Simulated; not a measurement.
# Ag24Te12, r2SCAN: a self-consistent calculation at fixed positions

Program: an electronic-structure code (development build), plane waves with its own PAW datasets. The cell is a slab in vacuum. It was generated, and needn't be a real material.

## Input

Lengths are in Å, energies in eV and positions fractional. Keys for the starting density, mixing and convergence are left out.

```yaml
crystal:
  lattice:
    - [8.261945, 0.0, 0.0]
    - [-3.110477, -7.242926, 0.0]
    - [0.0, 0.0, 29.38408884]
  atoms:
    - { symbol: Ag, position: [0.371868, 0.349447, 0.29425341] }
    - { symbol: Ag, position: [0.358167, 0.318314, 0.44458888] }
    - { symbol: Ag, position: [0.373763, 0.322845, 0.60173179] }
    - { symbol: Ag, position: [0.128979, 0.129787, 0.36957853] }
    - { symbol: Ag, position: [0.150998, 0.127391, 0.52213551] }
    - { symbol: Ag, position: [0.1271, 0.115246, 0.67574535] }
    - { symbol: Ag, position: [0.62844, 0.631675, 0.40443978] }
    - { symbol: Ag, position: [0.616061, 0.594965, 0.55530077] }
    - { symbol: Ag, position: [0.610138, 0.602488, 0.7107278] }
    - { symbol: Ag, position: [0.867315, 0.848408, 0.3243442] }
    - { symbol: Ag, position: [0.853536, 0.814278, 0.47550278] }
    - { symbol: Ag, position: [0.855737, 0.802614, 0.63076338] }
    - { symbol: Ag, position: [0.98613, 0.647475, 0.39918269] }
    - { symbol: Ag, position: [0.987983, 0.616983, 0.55551786] }
    - { symbol: Ag, position: [0.970131, 0.59086, 0.70313523] }
    - { symbol: Ag, position: [0.504581, 0.840194, 0.32534913] }
    - { symbol: Ag, position: [0.491569, 0.813219, 0.47675645] }
    - { symbol: Ag, position: [0.4992, 0.810374, 0.62973765] }
    - { symbol: Ag, position: [0.993216, 0.323107, 0.2892722] }
    - { symbol: Ag, position: [0.998304, 0.311507, 0.44210596] }
    - { symbol: Ag, position: [0.010958, 0.299995, 0.60200405] }
    - { symbol: Ag, position: [0.485117, 0.145245, 0.36436486] }
    - { symbol: Ag, position: [0.489047, 0.131014, 0.52265651] }
    - { symbol: Ag, position: [0.491851, 0.12238, 0.68045882] }
    - { symbol: Te, position: [0.242598, 0.966686, 0.29229964] }
    - { symbol: Te, position: [0.238072, 0.954041, 0.44780446] }
    - { symbol: Te, position: [0.245752, 0.941898, 0.60159882] }
    - { symbol: Te, position: [0.251828, 0.518096, 0.37309351] }
    - { symbol: Te, position: [0.256826, 0.501226, 0.52742335] }
    - { symbol: Te, position: [0.2435, 0.474584, 0.68075008] }
    - { symbol: Te, position: [0.745783, 0.014065, 0.39557273] }
    - { symbol: Te, position: [0.751467, 0.991428, 0.55384449] }
    - { symbol: Te, position: [0.73265, 0.978083, 0.70854428] }
    - { symbol: Te, position: [0.746766, 0.456044, 0.32372008] }
    - { symbol: Te, position: [0.744567, 0.453665, 0.47506409] }
    - { symbol: Te, position: [0.723257, 0.413396, 0.63049835] }
kpoints:
  mp_grid: { grid: [3, 3, 1], shift: [0.5, 0.0, 0.0] }
magnetization:
  spin_polarized: false
scf:
  occupations: { method: fermi_dirac }
  lower_state_search: "off"
hamiltonian:
  pseudopotentials: { kind: paw }
  xc: r2scan
efield:
  axis: 3
  dipole_correction: true
basis:
  ecutwfc: 500
```

## Result

- Free energy: -266430.0940 eV per cell, -7400.8359 eV per atom (its zero depends on the PAW datasets)
- Energy extrapolated to zero smearing: -266430.0575 eV per cell
- Valence electrons: 648
- k-points at the start of the run: 5
- Spin: not polarised

Electrons near each atom are the smooth valence density's integral over a sphere (radii in Å: Ag 1.40, Te 1.40). The spheres may overlap, only waves up to 11 Å⁻¹ are summed, and the values aren't ionic charges.

| Atom | Electrons |
|---|---|
| Ag 1 | 17.95 |
| Ag 2 | 18.10 |
| Ag 3 | 18.13 |
| Ag 4 | 18.08 |
| Ag 5 | 18.09 |
| Ag 6 | 18.04 |
| Ag 7 | 18.08 |
| Ag 8 | 18.08 |
| Ag 9 | 17.95 |
| Ag 10 | 18.00 |
| Ag 11 | 18.09 |
| Ag 12 | 18.01 |
| Ag 13 | 18.02 |
| Ag 14 | 17.98 |
| Ag 15 | 17.89 |
| Ag 16 | 17.99 |
| Ag 17 | 17.98 |
| Ag 18 | 17.99 |
| Ag 19 | 17.84 |
| Ag 20 | 18.00 |
| Ag 21 | 17.99 |
| Ag 22 | 18.06 |
| Ag 23 | 18.00 |
| Ag 24 | 17.99 |
| Te 25 | 14.08 |
| Te 26 | 14.18 |
| Te 27 | 14.13 |
| Te 28 | 14.12 |
| Te 29 | 14.16 |
| Te 30 | 14.15 |
| Te 31 | 14.15 |
| Te 32 | 14.11 |
| Te 33 | 14.08 |
| Te 34 | 14.11 |
| Te 35 | 14.18 |
| Te 36 | 14.15 |

Long-wave Fourier components of the smooth valence density, as the integral over the cell of the density times exp(-iG·r), in electrons:

| h k l | d, Å | Re | Im |
|---|---|---|---|
| 0 0 1 | 29.384 | -442 | 0.51 |
| 0 0 2 | 14.692 | 50.5 | 0.92 |
| 0 0 3 | 9.795 | 143 | -2.84 |
| 1 0 0 | 7.591 | -9.93 | -0.64 |
| 1 0 1 | 7.350 | -13.2 | -4.31 |
| 1 0 -1 | 7.350 | 27.8 | 9.03 |
| 0 0 4 | 7.346 | -56.8 | 2.28 |
| 0 1 0 | 7.243 | -4.19 | -9.93 |
| 0 1 1 | 7.032 | -15.8 | -6.69 |
| 0 1 -1 | 7.032 | 18.4 | 14.2 |
| 1 0 2 | 6.744 | 2.16 | -0.58 |
| 1 0 -2 | 6.744 | -4.58 | -8.48 |
| 1 -1 0 | 6.733 | 74.5 | -13.2 |
| 1 -1 1 | 6.563 | -54.4 | 12.1 |

This state isn't known to be the ground state.
